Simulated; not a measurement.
# ScTe, a composed functional: a self-consistent calculation at fixed positions

Program: an electronic-structure code (development build), plane waves with its own PAW datasets. The cell is a known structure type with other elements put in, at an estimated volume. It was generated, and needn't be a real material.

## Input

Lengths are in Å, energies in eV and positions fractional. Keys for the starting density, mixing and convergence are left out.

```yaml
crystal:
  lattice:
    - [0.0, 3.004545, 3.004545]
    - [3.004545, 0.0, 3.004545]
    - [3.004545, 3.004545, 0.0]
  atoms:
    - { symbol: Sc, position: [0.0, 0.0, 0.0] }
    - { symbol: Te, position: [0.5, 0.5, 0.5] }
kpoints:
  mp_grid: { grid: [3, 3, 3], shift: [0, 0, 0] }
magnetization:
  spin_polarized: false
scf:
  occupations: { method: fermi_dirac, width: 0.0101 }
hamiltonian:
  pseudopotentials: { kind: paw }
  xc: { preset: r2scan0, exx: 0.297 }
basis:
  ecutwfc: 500
```

## Result

The hybrid ran on the mesh above. Its free energy and density were then corrected to a 5×5×5 mesh, by adding the change that an r2SCAN run showed between the two meshes.

- Free energy: -9136.9258 eV per cell, -4568.4629 eV per atom (its zero depends on the PAW datasets)
- Valence electrons: 27
- k-points at the start of the run: 4
- Spin: not polarised

Electrons near each atom are the smooth valence density's integral over a sphere (radii in Å: Sc 1.40, Te 1.40). The spheres may overlap, only waves up to 11 Å⁻¹ are summed, and the values aren't ionic charges.

| Atom | Electrons |
|---|---|
| Sc 1 | 9.32 |
| Te 2 | 14.28 |

Long-wave Fourier components of the smooth valence density, as the integral over the cell of the density times exp(-iG·r), in electrons:

| h k l | d, Å | Re | Im |
|---|---|---|---|
| 0 1 0 | 3.469 | -3.64 | 0.00 |
| 1 0 0 | 3.469 | -3.64 | 0.00 |
| 1 1 1 | 3.469 | -3.64 | 0.00 |
| 0 0 1 | 3.469 | -3.64 | 0.00 |
| 0 1 1 | 3.005 | 15.6 | 0.00 |
| 1 0 1 | 3.005 | 15.6 | 0.00 |
| 1 1 0 | 3.005 | 15.6 | 0.00 |
| 1 2 1 | 2.124 | 10.9 | 0.00 |
| 2 1 1 | 2.124 | 10.9 | 0.00 |
| 0 1 -1 | 2.124 | 10.9 | 0.00 |
| 1 0 -1 | 2.124 | 10.9 | 0.00 |
| 1 1 2 | 2.124 | 10.9 | 0.00 |
| 1 -1 0 | 2.124 | 10.9 | 0.00 |
| 0 1 2 | 1.812 | -1.61 | 0.00 |

A later search on this cell and these settings reached a state 36 meV per atom lower, so the state above isn't the ground state.
